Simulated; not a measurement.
# Pt6Ca2Sb2, r2SCAN: a self-consistent calculation at fixed positions

Program: an electronic-structure code (development build), plane waves with its own PAW datasets. The cell is a known structure type with other elements put in, at an estimated volume. It was generated, and needn't be a real material.

## Input

Lengths are in Å, energies in eV and positions fractional. Keys for the starting density, mixing and convergence are left out.

```yaml
crystal:
  lattice:
    - [5.761576, 0.0, 0.0]
    - [0.0, 5.761576, 0.0]
    - [0.0, 0.0, 5.436956]
  atoms:
    - { symbol: Pt, position: [0.0, 0.5, 0.1451] }
    - { symbol: Pt, position: [0.5, 0.0, 0.8549] }
    - { symbol: Pt, position: [0.25, 0.25, 0.5] }
    - { symbol: Pt, position: [0.25, 0.75, 0.5] }
    - { symbol: Pt, position: [0.75, 0.75, 0.5] }
    - { symbol: Pt, position: [0.75, 0.25, 0.5] }
    - { symbol: Ca, position: [0.0, 0.0, 0.0] }
    - { symbol: Ca, position: [0.5, 0.5, 0.0] }
    - { symbol: Sb, position: [0.0, 0.5, 0.7211] }
    - { symbol: Sb, position: [0.5, 0.0, 0.2789] }
kpoints:
  mp_grid: { grid: [3, 3, 4], shift: [0.5, 0.5, 0.0] }
magnetization:
  spin_polarized: false
scf:
  occupations: { method: fermi_dirac }
  lower_state_search: "off"
hamiltonian:
  pseudopotentials: { kind: paw }
  xc: r2scan
basis:
  ecutwfc: 500
```

## Result

- Free energy: -91865.1552 eV per cell, -9186.5155 eV per atom (its zero depends on the PAW datasets)
- Energy extrapolated to zero smearing: -91865.0971 eV per cell
- Valence electrons: 158
- k-points at the start of the run: 9
- Spin: not polarised

Electrons near each atom are the smooth valence density's integral over a sphere (radii in Å: Pt 1.40, Ca 1.40, Sb 1.40). The spheres may overlap, only waves up to 11 Å⁻¹ are summed, and the values aren't ionic charges.

| Atom | Electrons |
|---|---|
| Pt 1 | 17.34 |
| Pt 2 | 17.34 |
| Pt 3 | 17.39 |
| Pt 4 | 17.39 |
| Pt 5 | 17.39 |
| Pt 6 | 17.39 |
| Ca 7 | 8.50 |
| Ca 8 | 8.50 |
| Sb 9 | 14.28 |
| Sb 10 | 14.28 |

Long-wave Fourier components of the smooth valence density, as its integral over the cell times exp(-iG·r), in electrons:

| h k l | d, Å | Re | Im |
|---|---|---|---|
| 0 0 1 | 5.437 | -30.8 | 0.00 |
| 1 1 0 | 4.074 | -35.1 | 0.00 |
| 1 -1 0 | 4.074 | -35.1 | 0.00 |
| 1 1 1 | 3.260 | 0.71 | 0.00 |
| 1 1 -1 | 3.260 | 0.71 | 0.00 |
| 1 -1 1 | 3.260 | 0.71 | 0.00 |
| 1 -1 -1 | 3.260 | 0.71 | 0.00 |
| 0 2 0 | 2.881 | 6.93 | 0.00 |
| 2 0 0 | 2.881 | 6.93 | 0.00 |
| 0 0 2 | 2.719 | 29.8 | 0.00 |
| 0 2 1 | 2.546 | 54.6 | 0.00 |
| 0 2 -1 | 2.546 | 54.6 | 0.00 |
| 2 0 1 | 2.546 | 54.6 | 0.00 |
| 2 0 -1 | 2.546 | 54.6 | 0.00 |

This state isn't known to be the ground state.
